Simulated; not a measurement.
# Nb2N2, PBE +U: a self-consistent calculation at fixed positions

Program: an electronic-structure code (development build), plane waves with its own PAW datasets. The cell is strained, with displaced atoms. It was generated, and needn't be a real material.

## Input

Lengths are in Å, energies in eV and positions fractional. Keys for the starting density, mixing and convergence are left out.

```yaml
crystal:
  lattice:
    - [-2.14283, 0.058465, 2.223712]
    - [2.083724, -0.016496, 2.164607]
    - [-0.074961, 4.362325, 0.041969]
  atoms:
    - { symbol: Nb, position: [0.032058, 0.022104, 0.518752] }
    - { symbol: Nb, position: [0.503947, 0.481617, 0.984131] }
    - { symbol: "N", position: [0.010191, 0.959696, 0.999595] }
    - { symbol: "N", position: [0.470598, 0.514701, 0.49726] }
kpoints:
  mp_grid: { grid: [6, 6, 4], shift: [0.0, 0.5, 0.5] }
magnetization:
  spin_polarized: false
scf:
  occupations: { method: gaussian, width: 0.2643 }
hamiltonian:
  pseudopotentials: { kind: paw }
  xc: pbe
  hubbard:
    projectors: all-electron-ortho-atomic
    sites: [{ species: Nb, l: d, u_eff: 1.95 }]
basis:
  ecutwfc: 420
```

## Result

- Free energy: -9871.3169 eV per cell, -2467.8292 eV per atom (its zero depends on the PAW datasets)
- Energy extrapolated to zero smearing: -9871.2895 eV per cell
- Valence electrons: 36
- k-points at the start of the run: 72
- Spin: not polarised

Electrons near each atom are the smooth valence density's integral over a sphere (radii in Å: Nb 1.40, N 1.02). The spheres may overlap, only waves up to 11 Å⁻¹ are summed, and the values aren't ionic charges.

| Atom | Electrons |
|---|---|
| Nb 1 | 12.07 |
| Nb 2 | 11.99 |
| N 3 | 5.19 |
| N 4 | 5.22 |

Eigenvalues of the Hubbard occupation matrices (for one spin):

- Nb 1 4d: 0.32 0.35 0.43 0.44 0.45
- Nb 2 4d: 0.31 0.33 0.43 0.45 0.47

Long-wave Fourier components of the smooth valence density, as its integral over the cell times exp(-iG·r), in electrons:

| h k l | d, Å | Re | Im |
|---|---|---|---|
| 0 0 1 | 4.360 | 0.02 | 1.99 |
| 1 0 0 | 3.084 | -0.09 | -2.12 |
| 0 1 0 | 3.002 | -0.12 | -0.57 |
| 1 0 1 | 2.564 | -5.04 | 1.79 |
| 0 1 -1 | 2.487 | -5.12 | 0.44 |
| 1 0 -1 | 2.474 | -4.91 | 1.41 |
| 0 1 1 | 2.459 | -4.67 | 0.73 |
| 1 1 0 | 2.193 | 13.4 | -0.39 |
| 0 0 2 | 2.180 | 13.3 | -0.06 |
| 1 -1 0 | 2.112 | 12.5 | -0.92 |
| 1 1 1 | 1.974 | 0.28 | 2.48 |
| 1 1 -1 | 1.945 | 0.04 | 0.95 |
| 1 -1 1 | 1.927 | 0.04 | -0.71 |
| 1 -1 -1 | 1.875 | -0.13 | -2.03 |

This state isn't known to be the ground state.
